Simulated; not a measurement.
# Rh4La, a composed functional: a self-consistent calculation at fixed positions

Program: an electronic-structure code (development build), plane waves with its own PAW datasets. The cell is a known structure type with other elements put in, then strained and with its atoms displaced. It was generated, and needn't be a real material.

## Input

Lengths are in Å, energies in eV and positions fractional. Keys for the starting density, mixing and convergence are left out.

```yaml
crystal:
  lattice:
    - [-7.9e-05, 4.159522, -0.005214]
    - [4.173594, -7.9e-05, -0.006355]
    - [2.095178, 2.08663, -5.54492]
  atoms:
    - { symbol: Rh, position: [0.351646, 0.336621, 0.225517] }
    - { symbol: Rh, position: [0.678794, 0.671906, 0.730541] }
    - { symbol: La, position: [0.030774, 0.946692, 0.009685] }
    - { symbol: Rh, position: [0.744897, 0.257991, 0.473644] }
    - { symbol: Rh, position: [0.224892, 0.762439, 0.45925] }
kpoints:
  mp_grid: { grid: [5, 5, 3], shift: [0.0, 0.5, 0.0] }
magnetization:
  spin_polarized: false
scf:
  occupations: { method: fermi_dirac, width: 0.0726 }
  lower_state_search: "off"
hamiltonian:
  pseudopotentials: { kind: paw }
  xc: { exchange: r2scan, correlation: pbe }
basis:
  ecutwfc: 500
```

## Result

- Free energy: -31922.3654 eV per cell, -6384.4731 eV per atom (its zero depends on the PAW datasets)
- Energy extrapolated to zero smearing: -31922.2937 eV per cell
- Valence electrons: 79
- k-points at the start of the run: 38
- Spin: not polarised

Electrons near each atom are the smooth valence density's integral over a sphere (radii in Å: Rh 1.40, La 1.40). The spheres may overlap, only waves up to 11 Å⁻¹ are summed, and the values aren't ionic charges.

| Atom | Electrons |
|---|---|
| Rh 1 | 16.57 |
| Rh 2 | 16.47 |
| La 3 | 8.20 |
| Rh 4 | 16.40 |
| Rh 5 | 16.54 |

Long-wave Fourier components of the smooth valence density, as its integral over the cell times exp(-iG·r), in electrons:

| h k l | d, Å | Re | Im |
|---|---|---|---|
| 0 0 1 | 5.539 | -20.4 | -6.58 |
| 0 1 1 | 3.909 | -16.0 | -0.80 |
| 0 1 0 | 3.902 | -6.90 | 2.23 |
| 1 0 1 | 3.897 | -19.2 | -3.26 |
| 1 0 0 | 3.891 | -5.93 | 0.32 |
| 1 -1 0 | 2.946 | 3.59 | -6.75 |
| 1 1 1 | 2.946 | 1.61 | -4.46 |
| 0 1 2 | 2.770 | 10.9 | 2.47 |
| 0 0 2 | 2.770 | 2.30 | 2.28 |
| 1 0 2 | 2.765 | 15.4 | 2.23 |
| 0 1 -1 | 2.761 | 18.9 | -1.18 |
| 1 0 -1 | 2.758 | 19.5 | -4.27 |
| 1 1 2 | 2.605 | 29.2 | 9.63 |
| 1 -1 -1 | 2.602 | 22.2 | -2.52 |

This state isn't known to be the ground state.
